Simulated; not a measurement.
# As2KGeTe4, PBE with spin-orbit coupling: a self-consistent calculation at fixed positions

Program: an electronic-structure code (development build), plane waves with its own PAW datasets. The cell is a known structure type with other elements put in, at an estimated volume. It was generated, and needn't be a real material.

## Input

Lengths are in Å, energies in eV and positions fractional. Keys for the starting density, mixing and convergence are left out.

```yaml
crystal:
  lattice:
    - [-4.282349, 4.282349, 3.550184]
    - [4.282349, -4.282349, 3.550184]
    - [4.282349, 4.282349, -3.550184]
  atoms:
    - { symbol: As, position: [0.5, 0.0, 0.5] }
    - { symbol: As, position: [0.0, 0.5, 0.5] }
    - { symbol: K, position: [0.5, 0.5, 0.0] }
    - { symbol: Ge, position: [0.0, 0.0, 0.0] }
    - { symbol: Te, position: [0.40448, 0.40448, 0.34576] }
    - { symbol: Te, position: [0.59552, 0.94128, 0.0] }
    - { symbol: Te, position: [0.05872, 0.05872, 0.65424] }
    - { symbol: Te, position: [0.94128, 0.59552, 0.0] }
kpoints:
  mp_grid: { grid: [4, 4, 3], shift: [0.5, 0.5, 0.0] }
magnetization:
  noncollinear: true
  spin_orbit: true
scf:
  occupations: { method: fermi_dirac }
hamiltonian:
  pseudopotentials: { kind: paw_fr }
  xc: pbe
basis:
  ecutwfc: 420
```

## Result

- Free energy: -43472.1611 eV per cell, -5434.0201 eV per atom (its zero depends on the PAW datasets)
- Energy extrapolated to zero smearing: -43472.0609 eV per cell
- Valence electrons: 117
- k-points at the start of the run: 16
- Spin: spinor wavefunctions, with every site's spin moment under 0.01 μB

Electrons near each atom are the smooth valence density's integral over a sphere (radii in Å: As 1.40, K 1.40, Ge 1.40, Te 1.40). The spheres may overlap, only waves up to 11 Å⁻¹ are summed, and the values aren't ionic charges.

| Atom | Electrons |
|---|---|
| As 1 | 13.39 |
| As 2 | 13.39 |
| K 3 | 8.12 |
| Ge 4 | 12.88 |
| Te 5 | 14.03 |
| Te 6 | 14.03 |
| Te 7 | 14.03 |
| Te 8 | 14.03 |

Long-wave Fourier components of the smooth valence density, as its integral over the cell times exp(-iG·r), in electrons:

| h k l | d, Å | Re | Im |
|---|---|---|---|
| 1 -1 0 | 6.056 | 5.28 | 0.00 |
| 0 0 1 | 6.056 | 5.28 | 0.00 |
| 0 1 0 | 5.466 | 7.74 | 0.00 |
| 0 1 -1 | 5.466 | 7.74 | 0.00 |
| 1 0 0 | 5.466 | 7.74 | 0.00 |
| 1 0 -1 | 5.466 | 7.74 | 0.00 |
| 1 -1 -1 | 4.282 | 14.6 | 0.00 |
| 1 -1 1 | 4.282 | 14.6 | 0.00 |
| 1 1 -1 | 3.550 | -3.46 | 0.00 |
| 0 1 1 | 3.371 | 3.42 | 29.9 |
| 0 1 -2 | 3.371 | 3.42 | 29.9 |
| 1 0 1 | 3.371 | 3.42 | 29.9 |
| 1 0 -2 | 3.371 | 3.42 | 29.9 |
| 1 -2 0 | 3.371 | 3.42 | 29.9 |

This state isn't known to be the ground state.
